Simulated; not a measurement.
# Lu2Cs2Se6Zn2, a composed functional: a self-consistent calculation at fixed positions

Program: an electronic-structure code (development build), plane waves with its own PAW datasets. The cell is a known structure type with other elements put in, then strained and with its atoms displaced. It was generated, and needn't be a real material.

## Input

Lengths are in Å, energies in eV and positions fractional. Keys for the starting density, mixing and convergence are left out.

```yaml
crystal:
  lattice:
    - [3.955797, -0.053573, 0.047659]
    - [2.081408, -7.970421, 0.072147]
    - [-0.126072, 0.066152, -10.77934]
  atoms:
    - { symbol: Lu, position: [0.998108, 0.999113, 0.999175] }
    - { symbol: Lu, position: [0.00035, 0.001862, 0.501736] }
    - { symbol: Cs, position: [0.750295, 0.508887, 0.752835] }
    - { symbol: Cs, position: [0.255855, 0.477732, 0.24632] }
    - { symbol: Se, position: [0.383442, 0.233205, 0.948873] }
    - { symbol: Se, position: [0.602106, 0.768297, 0.438929] }
    - { symbol: Se, position: [0.61218, 0.7717, 0.060807] }
    - { symbol: Se, position: [0.385839, 0.229282, 0.558373] }
    - { symbol: Se, position: [0.053216, 0.893068, 0.75489] }
    - { symbol: Se, position: [0.953716, 0.112555, 0.249294] }
    - { symbol: Zn, position: [0.460958, 0.085518, 0.75382] }
    - { symbol: Zn, position: [0.518263, 0.928247, 0.247802] }
kpoints:
  mp_grid: { grid: [5, 3, 2], shift: [0.5, 0.0, 0.0] }
magnetization:
  spin_polarized: false
scf:
  occupations: { method: fermi_dirac }
  lower_state_search: "off"
hamiltonian:
  pseudopotentials: { kind: paw }
  xc: { exchange: { pbe: 0.18, rpbe: 0.82 }, correlation: lda }
basis:
  ecutwfc: 420
```

## Result

- Free energy: -80938.3652 eV per cell, -6744.8638 eV per atom (its zero depends on the PAW datasets)
- Energy extrapolated to zero smearing: -80938.3652 eV per cell
- Valence electrons: 188
- k-points at the start of the run: 16
- Spin: not polarised

Electrons near each atom are the smooth valence density's integral over a sphere (radii in Å: Lu 1.40, Cs 1.40, Se 1.40, Zn 1.40). The spheres may overlap, only waves up to 11 Å⁻¹ are summed, and the values aren't ionic charges.

| Atom | Electrons |
|---|---|
| Lu 1 | 22.89 |
| Lu 2 | 22.86 |
| Cs 3 | 6.72 |
| Cs 4 | 6.73 |
| Se 5 | 15.23 |
| Se 6 | 15.21 |
| Se 7 | 15.25 |
| Se 8 | 15.23 |
| Se 9 | 15.24 |
| Se 10 | 15.26 |
| Zn 11 | 11.45 |
| Zn 12 | 11.51 |

Long-wave Fourier components of the smooth valence density, as its integral over the cell times exp(-iG·r), in electrons:

| h k l | d, Å | Re | Im |
|---|---|---|---|
| 0 0 1 | 10.777 | 1.56 | -0.77 |
| 0 1 0 | 7.941 | 82.1 | -2.04 |
| 0 1 -1 | 6.429 | -10.6 | 0.25 |
| 0 1 1 | 6.357 | 11.6 | 0.22 |
| 0 0 2 | 5.388 | 24.2 | -0.31 |
| 0 1 -2 | 4.483 | 19.4 | 0.07 |
| 0 1 2 | 4.435 | 16.8 | 0.12 |
| 0 2 0 | 3.970 | 14.0 | -0.16 |
| 1 1 0 | 3.861 | 6.58 | -2.08 |
| 1 0 0 | 3.813 | 5.41 | -2.54 |
| 0 2 -1 | 3.740 | 3.16 | 1.09 |
| 0 2 1 | 3.712 | -2.64 | 2.70 |
| 1 1 -1 | 3.665 | 17.7 | 0.54 |
| 1 0 -1 | 3.618 | -13.3 | -1.05 |

This state isn't known to be the ground state.
